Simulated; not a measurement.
# RuO2Ag2, PBEsol with spin-orbit coupling: a self-consistent calculation at fixed positions

Program: an electronic-structure code (development build), plane waves with its own PAW datasets. The cell is a known structure type with other elements put in, at an estimated volume. It was generated, and needn't be a real material.

## Input

Lengths are in Å, energies in eV and positions fractional. Keys for the starting density, mixing and convergence are left out.

```yaml
crystal:
  lattice:
    - [0.0, 3.00317, 0.0]
    - [2.600845, -1.501585, 0.0]
    - [-0.866942, 1.501585, -8.273735]
  atoms:
    - { symbol: Ru, position: [0.0, 0.0, 0.0], spin: 2, spin_axis: [-0.10255, 0.17763, -0.97874] }
    - { symbol: O, position: [0.3894, 0.6521, 0.8733] }
    - { symbol: O, position: [0.6106, 0.3479, 0.1267] }
    - { symbol: Ag, position: [0.7911, 0.22333, 0.64113] }
    - { symbol: Ag, position: [0.2089, 0.77667, 0.35887] }
kpoints:
  mp_grid: { grid: [7, 7, 2], shift: [0.0, 0.0, 0.0] }
magnetization:
  noncollinear: true
  spin_orbit: true
scf:
  occupations: { method: gaussian, width: 0.0106 }
hamiltonian:
  pseudopotentials: { kind: paw_fr }
  xc: pbesol
basis:
  ecutwfc: 420
```

## Result

- Free energy: -21985.3334 eV per cell, -4397.0667 eV per atom (its zero depends on the PAW datasets)
- Energy extrapolated to zero smearing: -21985.3333 eV per cell
- Valence electrons: 66
- k-points at the start of the run: 50
- Spin: spinor wavefunctions
- Total spin moment of the cell: about (0.9, 0.1, -0.9) μB

Electrons near each atom are the smooth valence density's integral over a sphere (radii in Å: Ru 1.40, O 0.95, Ag 1.40). The spheres may overlap, only waves up to 11 Å⁻¹ are summed, and the values aren't ionic charges. The spin moments are the program's own, under a smooth weight round each atom that overlaps its neighbours', so an atom can show some of a neighbour's spin and they needn't add up to the total.

| Atom | Electrons | Spin moment (x, y, z), μB |
|---|---|---|
| Ru 1 | 15.73 | 0.63, 0.05, -0.61 |
| O 2 | 5.69 | 0.16, 0.01, -0.16 |
| O 3 | 5.69 | 0.16, 0.01, -0.16 |
| Ag 4 | 17.97 | 0.01, 0.00, -0.01 |
| Ag 5 | 17.97 | 0.01, 0.00, -0.01 |

Long-wave Fourier components of the smooth valence density, as its integral over the cell times exp(-iG·r), in electrons:

| h k l | d, Å | Re | Im |
|---|---|---|---|
| 0 0 1 | 8.274 | 0.22 | 0.00 |
| 0 0 2 | 4.137 | 5.74 | 0.00 |
| 0 0 3 | 2.758 | 23.7 | 0.00 |
| 0 1 0 | 2.587 | 7.45 | 0.00 |
| 1 0 0 | 2.587 | 7.93 | 0.00 |
| 1 -1 1 | 2.587 | 7.93 | 0.00 |
| 0 1 -1 | 2.546 | -9.61 | 0.00 |
| 1 0 1 | 2.546 | -12.5 | 0.00 |
| 1 -1 0 | 2.546 | -12.5 | 0.00 |
| 0 1 1 | 2.399 | 14.0 | 0.00 |
| 1 0 -1 | 2.399 | 12.4 | 0.00 |
| 1 -1 2 | 2.399 | 12.4 | 0.00 |
| 0 1 -2 | 2.304 | 31.6 | 0.00 |
| 1 0 2 | 2.304 | 29.7 | 0.00 |

This state isn't known to be the ground state.
